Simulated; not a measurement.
# Be, RPBE: a self-consistent calculation at fixed positions

Program: an electronic-structure code (development build), plane waves with its own PAW datasets. The cell is a known structure type with other elements put in, at an estimated volume. It was generated, and needn't be a real material.

## Input

Lengths are in Å, energies in eV and positions fractional. Keys for the starting density, mixing and convergence are left out.

```yaml
crystal:
  lattice:
    - [-1.373284, 1.373284, 1.132916]
    - [1.373284, -1.373284, 1.132916]
    - [1.373284, 1.373284, -1.132916]
  atoms:
    - { symbol: Be, position: [0.0, 0.0, 0.0] }
kpoints:
  mp_grid: { grid: [10, 10, 9], shift: [0.5, 0.5, 0.0] }
magnetization:
  spin_polarized: false
scf:
  occupations: { method: fermi_dirac, width: 0.0277 }
  lower_state_search: "off"
hamiltonian:
  pseudopotentials: { kind: paw }
  xc: rpbe
basis:
  ecutwfc: 420
```

## Result

- Free energy: -93.5320 eV per cell, -93.5320 eV per atom (its zero depends on the PAW datasets)
- Energy extrapolated to zero smearing: -93.5317 eV per cell
- Valence electrons: 2
- k-points at the start of the run: 250
- Spin: not polarised

Electrons near each atom are the smooth valence density's integral over a sphere (radii in Å: Be 1.31). The spheres may overlap, only waves up to 11 Å⁻¹ are summed, and the values aren't ionic charges.

| Atom | Electrons |
|---|---|
| Be 1 | 2.22 |

Long-wave Fourier components of the smooth valence density, as its integral over the cell times exp(-iG·r), in electrons:

| h k l | d, Å | Re | Im |
|---|---|---|---|
| 0 0 1 | 1.942 | 0.02 | 0.00 |
| 1 -1 0 | 1.942 | 0.03 | 0.00 |
| 0 1 0 | 1.748 | -0.06 | 0.00 |
| 0 1 -1 | 1.748 | -0.06 | 0.00 |
| 1 0 0 | 1.748 | -0.06 | 0.00 |
| 1 0 -1 | 1.748 | -0.06 | 0.00 |
| 1 -1 1 | 1.373 | -0.04 | 0.00 |
| 1 -1 -1 | 1.373 | -0.04 | 0.00 |
| 1 1 -1 | 1.133 | -0.04 | 0.00 |
| 0 1 1 | 1.080 | -0.02 | 0.00 |
| 0 1 -2 | 1.080 | -0.02 | 0.00 |
| 1 0 1 | 1.080 | -0.02 | 0.00 |
| 1 0 -2 | 1.080 | -0.02 | 0.00 |
| 1 -2 0 | 1.080 | -0.02 | 0.00 |

This state isn't known to be the ground state.
